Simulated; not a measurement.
# HfF6Rb2, a composed functional: a self-consistent calculation at fixed positions

Program: an electronic-structure code (development build), plane waves with its own PAW datasets. The cell is strained, with displaced atoms. It was generated, and needn't be a real material.

## Input

Lengths are in Å, energies in eV and positions fractional. Keys for the starting density, mixing and convergence are left out.

```yaml
crystal:
  lattice:
    - [6.097693, 0.055761, 0.018342]
    - [-3.000556, 5.309525, -0.141669]
    - [0.014398, -0.120097, 4.660679]
  atoms:
    - { symbol: Hf, position: [0.991685, 0.992965, 0.973756] }
    - { symbol: F, position: [0.14902, 0.792175, 0.259345] }
    - { symbol: F, position: [0.167839, 0.308664, 0.208427] }
    - { symbol: F, position: [0.658528, 0.831909, 0.173837] }
    - { symbol: F, position: [0.819339, 0.16864, 0.806082] }
    - { symbol: F, position: [0.337594, 0.171141, 0.833413] }
    - { symbol: F, position: [0.793138, 0.613128, 0.776816] }
    - { symbol: Rb, position: [0.312785, 0.648585, 0.676649] }
    - { symbol: Rb, position: [0.690949, 0.314408, 0.313682] }
kpoints:
  mp_grid: { grid: [4, 4, 4], shift: [0.5, 0.0, 0.5] }
magnetization:
  spin_polarized: false
scf:
  occupations: { method: fermi_dirac }
  lower_state_search: "off"
hamiltonian:
  pseudopotentials: { kind: paw }
  xc:
    exchange: { pbe: { weight: 1.0, kappa: 0.67, mu: 0.1155 } }
    correlation: pbe
basis:
  ecutwfc: 420
```

## Result

- Free energy: -26778.2085 eV per cell, -2975.3565 eV per atom (its zero depends on the PAW datasets)
- Energy extrapolated to zero smearing: -26778.2085 eV per cell
- Valence electrons: 86
- k-points at the start of the run: 32
- Spin: not polarised

Electrons near each atom are the smooth valence density's integral over a sphere (radii in Å: Hf 1.40, F 0.96, Rb 1.40). The spheres may overlap, only waves up to 11 Å⁻¹ are summed, and the values aren't ionic charges.

| Atom | Electrons |
|---|---|
| Hf 1 | 24.31 |
| F 2 | 6.65 |
| F 3 | 6.73 |
| F 4 | 6.71 |
| F 5 | 6.71 |
| F 6 | 6.72 |
| F 7 | 6.68 |
| Rb 8 | 7.47 |
| Rb 9 | 7.48 |

Long-wave Fourier components of the smooth valence density, as its integral over the cell times exp(-iG·r), in electrons:

| h k l | d, Å | Re | Im |
|---|---|---|---|
| 1 0 0 | 5.335 | 21.6 | 2.43 |
| 0 1 0 | 5.332 | 19.2 | -1.02 |
| 1 -1 0 | 5.251 | 19.0 | 0.61 |
| 0 0 1 | 4.656 | 26.5 | 2.83 |
| 0 1 -1 | 3.599 | 20.9 | -3.15 |
| 1 0 -1 | 3.542 | 22.2 | 1.98 |
| 1 -1 1 | 3.538 | 27.0 | 5.30 |
| 1 0 1 | 3.475 | 15.3 | 3.49 |
| 1 -1 -1 | 3.432 | 21.4 | -1.79 |
| 0 1 1 | 3.422 | 25.4 | -1.45 |
| 1 1 0 | 3.096 | 15.4 | 1.04 |
| 2 -1 0 | 3.048 | 14.3 | -1.29 |
| 1 -2 0 | 3.046 | 15.7 | 3.28 |
| 2 0 0 | 2.668 | -5.57 | -1.04 |

This state isn't known to be the ground state.
